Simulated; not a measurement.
# Sr2MgCl6B2, r2SCAN: a self-consistent calculation at fixed positions

Program: an electronic-structure code (development build), plane waves with its own PAW datasets. The cell is a known structure type with other elements put in, then strained and with its atoms displaced. It was generated, and needn't be a real material.

## Input

Lengths are in Å, energies in eV and positions fractional. Keys for the starting density, mixing and convergence are left out.

```yaml
crystal:
  lattice:
    - [0.004451, 6.286189, -0.000705]
    - [5.481635, -3.139191, 0.030274]
    - [3.516981, 0.00326, -6.439502]
  atoms:
    - { symbol: Sr, position: [0.281158, 0.576929, 0.171653] }
    - { symbol: Sr, position: [0.699948, 0.404002, 0.843626] }
    - { symbol: Mg, position: [0.51855, 0.005433, 0.509024] }
    - { symbol: Cl, position: [0.744286, 0.956128, 0.747515] }
    - { symbol: Cl, position: [0.791316, 0.033128, 0.234487] }
    - { symbol: Cl, position: [0.261705, 0.07886, 0.220629] }
    - { symbol: Cl, position: [0.226115, 0.992244, 0.735739] }
    - { symbol: Cl, position: [0.192933, 0.415743, 0.676333] }
    - { symbol: Cl, position: [0.79065, 0.533159, 0.363744] }
    - { symbol: B, position: [0.045867, 0.135696, 0.720648] }
    - { symbol: B, position: [0.905105, 0.870381, 0.279708] }
kpoints:
  mp_grid: { grid: [4, 4, 3], shift: [0.5, 0.0, 0.5] }
magnetization:
  spin_polarized: false
scf:
  occupations: { method: fermi_dirac, width: 0.0669 }
  lower_state_search: "off"
hamiltonian:
  pseudopotentials: { kind: paw }
  xc: r2scan
basis:
  ecutwfc: 500
```

## Result

- Free energy: -15848.4885 eV per cell, -1440.7717 eV per atom (its zero depends on the PAW datasets)
- Energy extrapolated to zero smearing: -15848.4422 eV per cell
- Valence electrons: 78
- k-points at the start of the run: 24
- Spin: not polarised

Electrons near each atom are the smooth valence density's integral over a sphere (radii in Å: Sr 1.40, Mg 1.40, Cl 1.28, B 1.15). The spheres may overlap, only waves up to 11 Å⁻¹ are summed, and the values aren't ionic charges.

| Atom | Electrons |
|---|---|
| Sr 1 | 8.03 |
| Sr 2 | 8.04 |
| Mg 3 | 9.16 |
| Cl 4 | 6.69 |
| Cl 5 | 6.86 |
| Cl 6 | 6.41 |
| Cl 7 | 6.53 |
| Cl 8 | 6.92 |
| Cl 9 | 6.55 |
| B 10 | 4.93 |
| B 11 | 4.39 |

Long-wave Fourier components of the smooth valence density, as its integral over the cell times exp(-iG·r), in electrons:

| h k l | d, Å | Re | Im |
|---|---|---|---|
| 0 0 1 | 6.459 | -7.14 | 1.03 |
| 1 0 0 | 5.271 | -2.92 | 1.48 |
| 1 -1 0 | 5.265 | -3.30 | 1.70 |
| 0 1 1 | 5.238 | -1.34 | 1.01 |
| 0 1 0 | 4.827 | 10.1 | -4.58 |
| 1 0 1 | 4.728 | 2.57 | -2.35 |
| 1 -1 -1 | 4.723 | 4.05 | 0.05 |
| 1 0 -1 | 3.647 | 5.16 | -1.21 |
| 1 -1 1 | 3.645 | 6.58 | -0.48 |
| 0 1 2 | 3.582 | -2.61 | -2.93 |
| 0 0 2 | 3.229 | -17.7 | -2.57 |
| 0 1 -1 | 3.205 | -12.7 | -1.47 |
| 1 1 1 | 3.161 | 17.0 | -0.73 |
| 1 -2 -1 | 3.158 | 13.8 | 1.62 |

This state isn't known to be the ground state.
